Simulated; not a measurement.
# Cs2SbAgCl6, PBE: a self-consistent calculation at fixed positions

Program: an electronic-structure code (development build), plane waves with its own PAW datasets. The cell is a slab in vacuum. It was generated, and needn't be a real material.

## Input

Lengths are in Å, energies in eV and positions fractional. Keys for the starting density, mixing and convergence are left out.

```yaml
crystal:
  lattice:
    - [17.064791, 0.0, 0.0]
    - [-2.072492, -7.401542, 0.0]
    - [0.0, 0.0, 13.646644]
  atoms:
    - { symbol: Cs, position: [0.193279, 0.547782, 0.015129] }
    - { symbol: Cs, position: [0.516371, 0.693662, 0.10881] }
    - { symbol: Sb, position: [0.683468, 0.307029, 0.179918] }
    - { symbol: Ag, position: [0.366891, 0.1165, 0.068065] }
    - { symbol: Cl, position: [0.20467, 0.058088, 0.008319] }
    - { symbol: Cl, position: [0.03218, 0.203054, 0.127252] }
    - { symbol: Cl, position: [0.536356, 0.21257, 0.116531] }
    - { symbol: Cl, position: [0.704236, 0.068368, 0.007517] }
    - { symbol: Cl, position: [0.71387, 0.502223, 0.038895] }
    - { symbol: Cl, position: [0.030915, 0.703288, 0.112704] }
kpoints:
  mp_grid: { grid: [2, 3, 1], shift: [0.0, 0.5, 0.0] }
magnetization:
  spin_polarized: false
scf:
  occupations: { method: fermi_dirac, width: 0.0113 }
  lower_state_search: "off"
hamiltonian:
  pseudopotentials: { kind: paw }
  xc: pbe
basis:
  ecutwfc: 420
```

## Result

- Free energy: -31897.6547 eV per cell, -3189.7655 eV per atom (its zero depends on the PAW datasets)
- Energy extrapolated to zero smearing: -31897.6442 eV per cell
- Valence electrons: 94
- k-points at the start of the run: 4
- Spin: not polarised

Electrons near each atom are the smooth valence density's integral over a sphere (radii in Å: Cs 1.40, Sb 1.40, Ag 1.40, Cl 1.28). The spheres may overlap, only waves up to 11 Å⁻¹ are summed, and the values aren't ionic charges.

| Atom | Electrons |
|---|---|
| Cs 1 | 6.66 |
| Cs 2 | 6.66 |
| Sb 3 | 12.82 |
| Ag 4 | 17.77 |
| Cl 5 | 6.05 |
| Cl 6 | 5.99 |
| Cl 7 | 6.16 |
| Cl 8 | 6.05 |
| Cl 9 | 6.14 |
| Cl 10 | 5.99 |

Long-wave Fourier components of the smooth valence density, as its integral over the cell times exp(-iG·r), in electrons:

| h k l | d, Å | Re | Im |
|---|---|---|---|
| 1 0 0 | 16.433 | -17.9 | -2.01 |
| 0 0 1 | 13.647 | 73.3 | -43.0 |
| 1 0 1 | 10.498 | -7.00 | 2.30 |
| 1 0 -1 | 10.498 | -19.8 | -18.2 |
| 2 0 0 | 8.216 | -8.05 | -16.6 |
| 1 -1 0 | 7.554 | -12.3 | -27.2 |
| 0 1 0 | 7.402 | 6.52 | -26.6 |
| 2 0 1 | 7.039 | -18.0 | -14.3 |
| 2 0 -1 | 7.039 | 0.48 | -4.06 |
| 0 0 2 | 6.823 | 30.8 | -54.0 |
| 1 -1 1 | 6.609 | -22.7 | -12.0 |
| 1 -1 -1 | 6.609 | 8.92 | -28.1 |
| 0 1 1 | 6.506 | -7.90 | -16.9 |
| 0 1 -1 | 6.506 | 24.3 | -18.3 |

This state isn't known to be the ground state.
